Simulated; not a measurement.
# Bi2O9PbNb2, r2SCAN: a self-consistent calculation at fixed positions

Program: an electronic-structure code (development build), plane waves with its own PAW datasets. The cell is a slab in vacuum. It was generated, and needn't be a real material.

## Input

Lengths are in Å, energies in eV and positions fractional. Keys for the starting density, mixing and convergence are left out.

```yaml
crystal:
  lattice:
    - [3.876131, 0.0, 0.0]
    - [-0.000348, -3.897067, 0.0]
    - [0.0, 0.0, 27.45284502]
  atoms:
    - { symbol: Bi, position: [0.132472, 0.878216, 0.33171725] }
    - { symbol: Bi, position: [0.618353, 0.389216, 0.41935015] }
    - { symbol: O, position: [0.138891, 0.370035, 0.37728273] }
    - { symbol: O, position: [0.117279, 0.913078, 0.60648628] }
    - { symbol: Pb, position: [0.627089, 0.418112, 0.60826683] }
    - { symbol: O, position: [0.61761, 0.927736, 0.69037817] }
    - { symbol: O, position: [0.119593, 0.403679, 0.52604324] }
    - { symbol: Nb, position: [0.121298, 0.910969, 0.52578953] }
    - { symbol: Nb, position: [0.113934, 0.924116, 0.68872832] }
    - { symbol: O, position: [0.122811, 0.889513, 0.44386654] }
    - { symbol: O, position: [0.630139, 0.374844, 0.30962183] }
    - { symbol: O, position: [0.624739, 0.893454, 0.52689969] }
    - { symbol: O, position: [0.122851, 0.417403, 0.68953403] }
    - { symbol: O, position: [0.624882, 0.881437, 0.37740805] }
kpoints:
  mp_grid: { grid: [5, 5, 1], shift: [0.5, 0.0, 0.0] }
magnetization:
  spin_polarized: false
scf:
  occupations: { method: fermi_dirac, width: 0.0798 }
  lower_state_search: "off"
hamiltonian:
  pseudopotentials: { kind: paw }
  xc: r2scan
efield:
  axis: 3
  dipole_correction: true
  amplitude: 0.051
basis:
  ecutwfc: 500
```

## Result

- Free energy: -50986.4171 eV per cell, -3641.8869 eV per atom (its zero depends on the PAW datasets)
- Energy extrapolated to zero smearing: -50986.3332 eV per cell
- Valence electrons: 124
- k-points at the start of the run: 13
- Spin: not polarised

Electrons near each atom are the smooth valence density's integral over a sphere (radii in Å: Bi 1.40, O 0.95, Pb 1.40, Nb 1.40). The spheres may overlap, only waves up to 11 Å⁻¹ are summed, and the values aren't ionic charges.

| Atom | Electrons |
|---|---|
| Bi 1 | 12.52 |
| Bi 2 | 12.65 |
| O 3 | 5.71 |
| O 4 | 5.63 |
| Pb 5 | 11.72 |
| O 6 | 5.81 |
| O 7 | 5.80 |
| Nb 8 | 11.86 |
| Nb 9 | 11.93 |
| O 10 | 5.52 |
| O 11 | 5.39 |
| O 12 | 5.81 |
| O 13 | 5.80 |
| O 14 | 5.71 |

Long-wave Fourier components of the smooth valence density, as its integral over the cell times exp(-iG·r), in electrons:

| h k l | d, Å | Re | Im |
|---|---|---|---|
| 0 0 1 | 27.453 | -85.9 | 3.37 |
| 0 0 2 | 13.726 | 10.3 | 0.73 |
| 0 0 3 | 9.151 | 32.3 | -6.43 |
| 0 0 4 | 6.863 | -18.9 | 2.29 |
| 0 0 5 | 5.491 | -11.2 | 11.0 |
| 0 0 6 | 4.575 | 14.5 | -19.6 |
| 0 0 7 | 3.922 | 5.71 | 14.6 |
| 0 1 0 | 3.897 | 10.8 | 6.15 |
| 1 0 0 | 3.876 | 8.76 | -8.67 |
| 0 1 1 | 3.858 | -8.64 | 1.24 |
| 0 1 -1 | 3.858 | -3.80 | -9.00 |
| 1 0 1 | 3.838 | -2.23 | 10.1 |
| 1 0 -1 | 3.838 | -8.18 | 0.24 |
| 0 1 2 | 3.749 | 0.85 | -3.84 |

This state isn't known to be the ground state.
